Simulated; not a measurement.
# F3RbCa, r2SCAN0: a self-consistent calculation at fixed positions

Program: an electronic-structure code (development build), plane waves with its own PAW datasets. The cell is strained, with displaced atoms. It was generated, and needn't be a real material.

## Input

Lengths are in Å, energies in eV and positions fractional. Keys for the starting density, mixing and convergence are left out.

```yaml
crystal:
  lattice:
    - [4.416009, 0.032446, -0.140572]
    - [0.032446, 4.535653, -0.009519]
    - [-0.140572, -0.009519, 4.459724]
  atoms:
    - { symbol: F, position: [0.0029, 0.502133, 0.507859] }
    - { symbol: F, position: [0.500199, 0.993702, 0.520468] }
    - { symbol: F, position: [0.498437, 0.507344, 0.999431] }
    - { symbol: Rb, position: [0.00513, 0.999023, 0.996122] }
    - { symbol: Ca, position: [0.504857, 0.488874, 0.506479] }
kpoints:
  mp_grid: { grid: [2, 2, 2], shift: [0, 0, 0] }
magnetization:
  spin_polarized: false
scf:
  occupations: { method: gaussian, width: 0.0321 }
hamiltonian:
  pseudopotentials: { kind: paw }
  xc: r2scan0
basis:
  ecutwfc: 500
```

## Result

The hybrid ran on the mesh above. Its free energy and density were then corrected to a 4×4×4 mesh, by adding the change that an r2SCAN run showed between the two meshes.

- Free energy: -7537.0701 eV per cell, -1507.4140 eV per atom (its zero depends on the PAW datasets)
- Valence electrons: 40
- k-points at the start of the run: 8
- Spin: not polarised

Electrons near each atom are the smooth valence density's integral over a sphere (radii in Å: F 0.96, Rb 1.40, Ca 1.40). The spheres may overlap, only waves up to 11 Å⁻¹ are summed, and the values aren't ionic charges.

| Atom | Electrons |
|---|---|
| F 1 | 6.77 |
| F 2 | 6.76 |
| F 3 | 6.77 |
| Rb 4 | 7.44 |
| Ca 5 | 8.63 |

Long-wave Fourier components of the smooth valence density, as the integral over the cell of the density times exp(-iG·r), in electrons:

| h k l | d, Å | Re | Im |
|---|---|---|---|
| 0 1 0 | 4.535 | -7.67 | 0.18 |
| 0 0 1 | 4.453 | -7.61 | 1.62 |
| 1 0 0 | 4.409 | -7.67 | -0.15 |
| 1 0 -1 | 3.237 | 4.66 | 0.33 |
| 1 1 0 | 3.184 | 4.61 | -0.14 |
| 0 1 -1 | 3.183 | 4.66 | 0.10 |
| 0 1 1 | 3.172 | 4.61 | 0.71 |
| 1 -1 0 | 3.139 | 4.49 | -0.17 |
| 1 0 1 | 3.038 | 4.27 | -0.87 |
| 1 1 -1 | 2.651 | 13.9 | 0.17 |
| 1 -1 -1 | 2.619 | 13.8 | 1.04 |
| 1 1 1 | 2.533 | 13.4 | -1.03 |
| 1 -1 1 | 2.516 | 13.3 | -0.18 |
| 0 2 0 | 2.268 | 20.6 | 0.45 |

This state isn't known to be the ground state.
